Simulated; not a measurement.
# Co2Ge2Ce2, PBE: a self-consistent calculation at fixed positions

Program: an electronic-structure code (development build), plane waves with its own PAW datasets. The cell matches entry 1528193 of the Crystallography Open Database, at 0.972 times its volume per atom.

## Input

Lengths are in Å, energies in eV and positions fractional. Keys for the starting density, mixing and convergence are left out.

```yaml
crystal:
  lattice:
    - [4.13011457, 0.0, 0.0]
    - [0.0, 4.13011457, 0.0]
    - [0.0, 0.0, 6.79933729]
  atoms:
    - { symbol: Co, position: [0.0, 0.0, 0.0] }
    - { symbol: Co, position: [0.5, 0.5, 0.0] }
    - { symbol: Ge, position: [0.0, 0.5, 0.83] }
    - { symbol: Ge, position: [0.5, 0.0, 0.17] }
    - { symbol: Ce, position: [0.0, 0.5, 0.33] }
    - { symbol: Ce, position: [0.5, 0.0, 0.67] }
kpoints:
  mp_grid: { grid: [4, 4, 3], shift: [0.5, 0.5, 0.0] }
magnetization:
  spin_polarized: true
scf:
  occupations: { method: gaussian, width: 0.0423 }
hamiltonian:
  pseudopotentials: { kind: paw }
  xc: pbe
basis:
  ecutwfc: 420
```

## Result

- Free energy: -31996.7213 eV per cell, -5332.7869 eV per atom (its zero depends on the PAW datasets)
- Energy extrapolated to zero smearing: -31996.7186 eV per cell
- Valence electrons: 86
- k-points at the start of the run: 6
- Spin: collinear
- Total spin moment of the cell: about -1.3 μB

Electrons near each atom are the smooth valence density's integral over a sphere (radii in Å: Co 1.39, Ge 1.40, Ce 1.40). The spheres may overlap, only waves up to 11 Å⁻¹ are summed, and the values aren't ionic charges. The spin moments are the program's own, from other spheres that don't overlap.

| Atom | Electrons | Spin moment, μB |
|---|---|---|
| Co 1 | 16.91 | 0.66 |
| Co 2 | 16.91 | 0.66 |
| Ge 3 | 13.30 | 0.00 |
| Ge 4 | 13.30 | 0.00 |
| Ce 5 | 9.44 | -0.93 |
| Ce 6 | 9.44 | -0.93 |

Long-wave Fourier components of the smooth valence density, as its integral over the cell times exp(-iG·r), in electrons:

| h k l | d, Å | Re | Im |
|---|---|---|---|
| 0 0 1 | 6.799 | 34.9 | 0.00 |
| 0 1 1 | 3.530 | 0.00 | -8.30 |
| 0 1 -1 | 3.530 | 0.00 | 8.30 |
| 1 0 1 | 3.530 | 0.00 | 8.30 |
| 1 0 -1 | 3.530 | 0.00 | -8.30 |
| 0 0 2 | 3.400 | 9.43 | 0.00 |
| 1 1 0 | 2.920 | -2.79 | 0.00 |
| 1 -1 0 | 2.920 | -2.79 | 0.00 |
| 1 1 1 | 2.683 | 18.6 | 0.00 |
| 1 1 -1 | 2.683 | 18.6 | 0.00 |
| 1 -1 1 | 2.683 | 18.6 | 0.00 |
| 1 -1 -1 | 2.683 | 18.6 | 0.00 |
| 0 1 2 | 2.625 | 0.00 | -20.9 |
| 0 1 -2 | 2.625 | 0.00 | 20.9 |

This state isn't known to be the ground state. An open f shell has many self-consistent states, and a run often ends in a higher one.
